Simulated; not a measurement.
# La4Sn2Zn10, a composed functional: a self-consistent calculation at fixed positions

Program: an electronic-structure code (development build), plane waves with its own PAW datasets. The cell is strained, with displaced atoms. It was generated, and needn't be a real material.

## Input

Lengths are in Å, energies in eV and positions fractional. Keys for the starting density, mixing and convergence are left out.

```yaml
crystal:
  lattice:
    - [4.748313, 0.002597, 0.106826]
    - [2.369376, -8.472502, -0.050619]
    - [-0.214417, -0.113442, -9.080944]
  atoms:
    - { symbol: La, position: [0.72877, 0.438033, 0.796104] }
    - { symbol: La, position: [0.176813, 0.565502, 0.245924] }
    - { symbol: La, position: [0.038201, 0.991613, 0.998091] }
    - { symbol: La, position: [0.056891, 0.001998, 0.527571] }
    - { symbol: Sn, position: [0.458076, 0.121084, 0.75933] }
    - { symbol: Sn, position: [0.543354, 0.893539, 0.250051] }
    - { symbol: Zn, position: [0.156592, 0.622864, 0.881254] }
    - { symbol: Zn, position: [0.813351, 0.385575, 0.398086] }
    - { symbol: Zn, position: [0.846369, 0.314576, 0.102445] }
    - { symbol: Zn, position: [0.163885, 0.631014, 0.621327] }
    - { symbol: Zn, position: [0.341596, 0.27383, 0.966927] }
    - { symbol: Zn, position: [0.602175, 0.716504, 0.449573] }
    - { symbol: Zn, position: [0.670981, 0.678851, 0.016013] }
    - { symbol: Zn, position: [0.342995, 0.321188, 0.500011] }
    - { symbol: Zn, position: [0.637925, 0.783915, 0.745404] }
    - { symbol: Zn, position: [0.422786, 0.230004, 0.282747] }
kpoints:
  mp_grid: { grid: [4, 2, 2], shift: [0.5, 0.5, 0.0] }
magnetization:
  spin_polarized: false
scf:
  occupations: { method: cold, width: 0.1393 }
  lower_state_search: "off"
hamiltonian:
  pseudopotentials: { kind: paw }
  xc: { exchange: rpbe, correlation: none }
basis:
  ecutwfc: 420
```

## Result

- Free energy: -69469.6053 eV per cell, -4341.8503 eV per atom (its zero depends on the PAW datasets)
- Energy extrapolated to zero smearing: -69469.6064 eV per cell
- Valence electrons: 192
- k-points at the start of the run: 8
- Spin: not polarised

Electrons near each atom are the smooth valence density's integral over a sphere (radii in Å: La 1.40, Sn 1.40, Zn 1.40). The spheres may overlap, only waves up to 11 Å⁻¹ are summed, and the values aren't ionic charges.

| Atom | Electrons |
|---|---|
| La 1 | 8.29 |
| La 2 | 8.24 |
| La 3 | 8.20 |
| La 4 | 8.17 |
| Sn 5 | 12.51 |
| Sn 6 | 12.44 |
| Zn 7 | 11.41 |
| Zn 8 | 11.27 |
| Zn 9 | 11.29 |
| Zn 10 | 11.24 |
| Zn 11 | 11.46 |
| Zn 12 | 11.36 |
| Zn 13 | 11.33 |
| Zn 14 | 11.49 |
| Zn 15 | 11.23 |
| Zn 16 | 11.40 |

Long-wave Fourier components of the smooth valence density, as its integral over the cell times exp(-iG·r), in electrons:

| h k l | d, Å | Re | Im |
|---|---|---|---|
| 0 0 1 | 9.072 | 1.63 | 1.20 |
| 0 1 0 | 8.472 | -18.1 | -2.27 |
| 0 1 1 | 6.270 | -12.1 | -2.50 |
| 0 1 -1 | 6.117 | 14.6 | -2.34 |
| 1 0 0 | 4.569 | -24.9 | -1.68 |
| 1 1 0 | 4.568 | -28.0 | 1.14 |
| 0 0 2 | 4.536 | 4.13 | 14.0 |
| 0 2 0 | 4.236 | -31.0 | -2.28 |
| 1 0 -1 | 4.167 | -2.18 | 2.29 |
| 1 1 -1 | 4.144 | 12.5 | -2.14 |
| 0 1 2 | 4.041 | -7.60 | -13.1 |
| 1 1 1 | 4.020 | -14.1 | -1.93 |
| 1 0 1 | 3.999 | 14.8 | 8.21 |
| 0 1 -2 | 3.958 | -16.7 | 3.02 |

This state isn't known to be the ground state.
